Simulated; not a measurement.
# N4W4, a composed functional: a self-consistent calculation at fixed positions

Program: an electronic-structure code (development build), plane waves with its own PAW datasets. The cell matches entry 1541850 of the Crystallography Open Database, at 1.027 times its volume per atom.

## Input

Lengths are in Å, energies in eV and positions fractional. Keys for the starting density, mixing and convergence are left out.

```yaml
crystal:
  lattice:
    - [4.16688087, 0.0, 0.0]
    - [0.0, 4.16688087, 0.0]
    - [0.0, 0.0, 4.16688087]
  atoms:
    - { symbol: "N", position: [0.5, 0.0, 0.0] }
    - { symbol: "N", position: [0.0, 0.0, 0.5] }
    - { symbol: "N", position: [0.0, 0.5, 0.0] }
    - { symbol: "N", position: [0.5, 0.5, 0.5] }
    - { symbol: W, position: [0.0, 0.0, 0.0] }
    - { symbol: W, position: [0.0, 0.5, 0.5] }
    - { symbol: W, position: [0.5, 0.5, 0.0] }
    - { symbol: W, position: [0.5, 0.0, 0.5] }
kpoints:
  mp_grid: { grid: [4, 4, 4], shift: [0.0, 0.0, 0.0] }
magnetization:
  spin_polarized: false
scf:
  occupations: { method: fermi_dirac }
  lower_state_search: "off"
hamiltonian:
  pseudopotentials: { kind: paw }
  xc: { exchange: { slater: 0.48, b88: 0.52 }, correlation: pbe }
total_charge: 2
basis:
  ecutwfc: 420
```

## Result

- Free energy: -42518.2066 eV per cell, -5314.7758 eV per atom (its zero depends on the PAW datasets)
- Energy extrapolated to zero smearing: -42518.1509 eV per cell
- Valence electrons: 74
- k-points at the start of the run: 10
- Spin: not polarised

Electrons near each atom are the smooth valence density's integral over a sphere (radii in Å: N 1.02, W 1.40). The spheres may overlap, only waves up to 11 Å⁻¹ are summed, and the values aren't ionic charges.

| Atom | Electrons |
|---|---|
| N 1 | 5.26 |
| N 2 | 5.26 |
| N 3 | 5.26 |
| N 4 | 5.26 |
| W 5 | 13.06 |
| W 6 | 13.06 |
| W 7 | 13.06 |
| W 8 | 13.06 |

Long-wave Fourier components of the smooth valence density, as its integral over the cell times exp(-iG·r), in electrons:

| h k l | d, Å | Re | Im |
|---|---|---|---|
| 1 1 1 | 2.406 | 10.9 | 0.00 |
| 1 1 -1 | 2.406 | 10.9 | 0.00 |
| 1 -1 1 | 2.406 | 10.9 | 0.00 |
| 1 -1 -1 | 2.406 | 10.9 | 0.00 |
| 0 0 2 | 2.083 | 25.6 | 0.00 |
| 0 2 0 | 2.083 | 25.6 | 0.00 |
| 2 0 0 | 2.083 | 25.6 | 0.00 |
| 0 2 2 | 1.473 | 10.8 | 0.00 |
| 0 2 -2 | 1.473 | 10.8 | 0.00 |
| 2 0 2 | 1.473 | 10.8 | 0.00 |
| 2 0 -2 | 1.473 | 10.8 | 0.00 |
| 2 2 0 | 1.473 | 10.8 | 0.00 |
| 2 -2 0 | 1.473 | 10.8 | 0.00 |

This state isn't known to be the ground state.
